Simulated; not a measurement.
# Hf2F2O2, a composed functional: a self-consistent calculation at fixed positions

Program: an electronic-structure code (development build), plane waves with its own PAW datasets. The cell is a known structure type with other elements put in, then strained and with its atoms displaced. It was generated, and needn't be a real material.

## Input

Lengths are in Å, energies in eV and positions fractional. Keys for the starting density, mixing and convergence are left out.

```yaml
crystal:
  lattice:
    - [3.511898, -0.011295, -0.004555]
    - [-1.765731, 3.061769, -0.016398]
    - [-1.766763, 0.988594, 5.823793]
  atoms:
    - { symbol: Hf, position: [0.272068, 0.742336, 0.694685] }
    - { symbol: Hf, position: [0.766783, 0.25821, 0.274441] }
    - { symbol: F, position: [0.341051, 0.575638, 0.128091] }
    - { symbol: F, position: [0.600661, 0.332155, 0.888293] }
    - { symbol: O, position: [0.140193, 0.869351, 0.368353] }
    - { symbol: O, position: [0.884706, 0.151761, 0.622945] }
kpoints:
  mp_grid: { grid: [6, 6, 3], shift: [0.5, 0.5, 0.5] }
magnetization:
  spin_polarized: false
scf:
  occupations: { method: fermi_dirac }
  lower_state_search: "off"
hamiltonian:
  pseudopotentials: { kind: paw }
  xc: { exchange: { pbe: 0.35, rpbe: 0.65 }, correlation: lyp }
basis:
  ecutwfc: 420
```

## Result

- Free energy: -34200.0646 eV per cell, -5700.0108 eV per atom (its zero depends on the PAW datasets)
- Energy extrapolated to zero smearing: -34200.0284 eV per cell
- Valence electrons: 78
- k-points at the start of the run: 54
- Spin: not polarised

Electrons near each atom are the smooth valence density's integral over a sphere (radii in Å: Hf 1.40, F 0.96, O 0.95). The spheres may overlap, only waves up to 11 Å⁻¹ are summed, and the values aren't ionic charges.

| Atom | Electrons |
|---|---|
| Hf 1 | 24.83 |
| Hf 2 | 24.62 |
| F 3 | 6.85 |
| F 4 | 6.81 |
| O 5 | 6.03 |
| O 6 | 6.02 |

Long-wave Fourier components of the smooth valence density, as its integral over the cell times exp(-iG·r), in electrons:

| h k l | d, Å | Re | Im |
|---|---|---|---|
| 0 0 1 | 5.827 | -9.68 | -1.81 |
| 0 1 0 | 3.017 | -3.61 | -2.62 |
| 1 -1 -1 | 3.006 | 10.3 | -2.27 |
| 1 0 0 | 2.987 | -1.67 | -1.79 |
| 0 0 2 | 2.914 | -29.0 | -5.89 |
| 1 -1 0 | 2.886 | -34.8 | 4.10 |
| 1 0 -1 | 2.876 | -31.6 | 7.07 |
| 0 1 1 | 2.874 | -31.7 | -3.27 |
| 0 1 -1 | 2.519 | 12.8 | -5.56 |
| 1 -1 -2 | 2.499 | 6.87 | -7.39 |
| 1 0 1 | 2.484 | 12.0 | -1.64 |
| 1 -1 1 | 2.304 | 6.63 | -1.23 |
| 1 0 -2 | 2.302 | 13.9 | -1.87 |
| 0 1 2 | 2.287 | 14.4 | 4.04 |

This state isn't known to be the ground state.
